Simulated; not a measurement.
# Se2PrRb, revPBE: a self-consistent calculation at fixed positions

Program: an electronic-structure code (development build), plane waves with its own PAW datasets. The cell matches entry 4318771 of the Crystallography Open Database, at 1.035 times its volume per atom.

## Input

Lengths are in Å, energies in eV and positions fractional. Keys for the starting density, mixing and convergence are left out.

```yaml
crystal:
  lattice:
    - [2.20105111, 1.2707778, 7.97504274]
    - [-2.20105111, 1.2707778, 7.97504274]
    - [0.0, -2.5415556, 7.97504274]
  atoms:
    - { symbol: Se, position: [0.23421, 0.23421, 0.23421] }
    - { symbol: Se, position: [0.76579, 0.76579, 0.76579] }
    - { symbol: Pr, position: [0.5, 0.5, 0.5] }
    - { symbol: Rb, position: [0.0, 0.0, 0.0] }
kpoints:
  mp_grid: { grid: [5, 5, 5], shift: [0.0, 0.0, 0.0] }
magnetization:
  spin_polarized: false
scf:
  occupations: { method: fermi_dirac }
  lower_state_search: "off"
hamiltonian:
  pseudopotentials: { kind: paw }
  xc: revpbe
basis:
  ecutwfc: 420
```

## Result

- Free energy: -21166.8488 eV per cell, -5291.7122 eV per atom (its zero depends on the PAW datasets)
- Energy extrapolated to zero smearing: -21166.5862 eV per cell
- Valence electrons: 54
- k-points at the start of the run: 19
- Spin: not polarised

Electrons near each atom are the smooth valence density's integral over a sphere (radii in Å: Se 1.40, Pr 1.40, Rb 1.40). The spheres may overlap, only waves up to 11 Å⁻¹ are summed, and the values aren't ionic charges.

| Atom | Electrons |
|---|---|
| Se 1 | 15.08 |
| Se 2 | 15.08 |
| Pr 3 | 10.34 |
| Rb 4 | 7.49 |

Long-wave Fourier components of the smooth valence density, as its integral over the cell times exp(-iG·r), in electrons:

| h k l | d, Å | Re | Im |
|---|---|---|---|
| 1 1 1 | 7.975 | -12.3 | 0.00 |
| 2 2 2 | 3.987 | -7.97 | 0.00 |
| 0 0 1 | 3.765 | 0.55 | 0.00 |
| 0 1 0 | 3.765 | 0.55 | 0.00 |
| 1 0 0 | 3.765 | 0.55 | 0.00 |
| 1 1 0 | 3.632 | -11.8 | 0.00 |
| 0 1 1 | 3.632 | -11.8 | 0.00 |
| 1 0 1 | 3.632 | -11.8 | 0.00 |
| 1 1 2 | 3.215 | 31.8 | 0.00 |
| 1 2 1 | 3.215 | 31.8 | 0.00 |
| 2 1 1 | 3.215 | 31.8 | 0.00 |
| 1 2 2 | 2.982 | 8.94 | 0.00 |
| 2 1 2 | 2.982 | 8.94 | 0.00 |
| 2 2 1 | 2.982 | 8.94 | 0.00 |

This state isn't known to be the ground state.
